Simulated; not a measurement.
# BaSm2NiO5, PBEsol: a self-consistent calculation at fixed positions

Program: an electronic-structure code (development build), plane waves with its own PAW datasets. The cell is strained, with displaced atoms. It was generated, and needn't be a real material.

## Input

Lengths are in Å, energies in eV and positions fractional. Keys for the starting density, mixing and convergence are left out.

```yaml
crystal:
  lattice:
    - [0.000908, 5.79685, 0.009587]
    - [3.752435, 0.000589, 0.001078]
    - [1.875035, 2.889287, -5.692835]
  atoms:
    - { symbol: Ba, position: [0.957897, 0.016699, 0.013217] }
    - { symbol: Sm, position: [0.721559, 0.201003, 0.598247] }
    - { symbol: Sm, position: [0.316069, 0.775048, 0.415247] }
    - { symbol: Ni, position: [0.483009, 0.4795, 0.028721] }
    - { symbol: O, position: [0.09879, 0.356395, 0.306408] }
    - { symbol: O, position: [0.590968, 0.371584, 0.296434] }
    - { symbol: O, position: [0.900898, 0.614261, 0.725405] }
    - { symbol: O, position: [0.382968, 0.664003, 0.731983] }
    - { symbol: O, position: [0.459869, 0.048767, 0.999716] }
kpoints:
  mp_grid: { grid: [4, 5, 3], shift: [0.5, 0.0, 0.5] }
magnetization:
  spin_polarized: false
scf:
  occupations: { method: fermi_dirac }
  lower_state_search: "off"
hamiltonian:
  pseudopotentials: { kind: paw }
  xc: pbesol
basis:
  ecutwfc: 420
```

## Result

- Free energy: -30762.6537 eV per cell, -3418.0726 eV per atom (its zero depends on the PAW datasets)
- Energy extrapolated to zero smearing: -30761.9405 eV per cell
- Valence electrons: 90
- k-points at the start of the run: 30
- Spin: not polarised

Electrons near each atom are the smooth valence density's integral over a sphere (radii in Å: Ba 1.40, Sm 1.40, Ni 1.38, O 0.95). The spheres may overlap, only waves up to 11 Å⁻¹ are summed, and the values aren't ionic charges.

| Atom | Electrons |
|---|---|
| Ba 1 | 7.41 |
| Sm 2 | 13.90 |
| Sm 3 | 13.91 |
| Ni 4 | 18.39 |
| O 5 | 5.63 |
| O 6 | 5.66 |
| O 7 | 5.61 |
| O 8 | 5.58 |
| O 9 | 5.77 |

Long-wave Fourier components of the smooth valence density, as its integral over the cell times exp(-iG·r), in electrons:

| h k l | d, Å | Re | Im |
|---|---|---|---|
| 0 0 1 | 5.698 | 1.94 | -2.07 |
| 1 0 0 | 5.174 | -22.0 | -1.23 |
| 1 0 1 | 5.160 | -21.7 | 2.87 |
| 0 1 0 | 3.565 | -13.4 | -3.41 |
| 0 1 1 | 3.564 | -10.2 | -0.02 |
| 1 0 -1 | 3.182 | -0.86 | -5.19 |
| 1 0 2 | 3.172 | 0.05 | 0.29 |
| 1 1 1 | 3.151 | -4.06 | 2.74 |
| 1 -1 0 | 3.150 | -5.82 | 2.17 |
| 2 0 1 | 2.898 | 18.5 | -0.51 |
| 0 0 2 | 2.849 | 11.1 | -2.82 |
| 1 1 0 | 2.760 | 24.9 | 2.06 |
| 1 -1 -1 | 2.758 | 24.6 | 1.40 |
| 1 -1 1 | 2.755 | 25.5 | -9.79 |

This state isn't known to be the ground state.
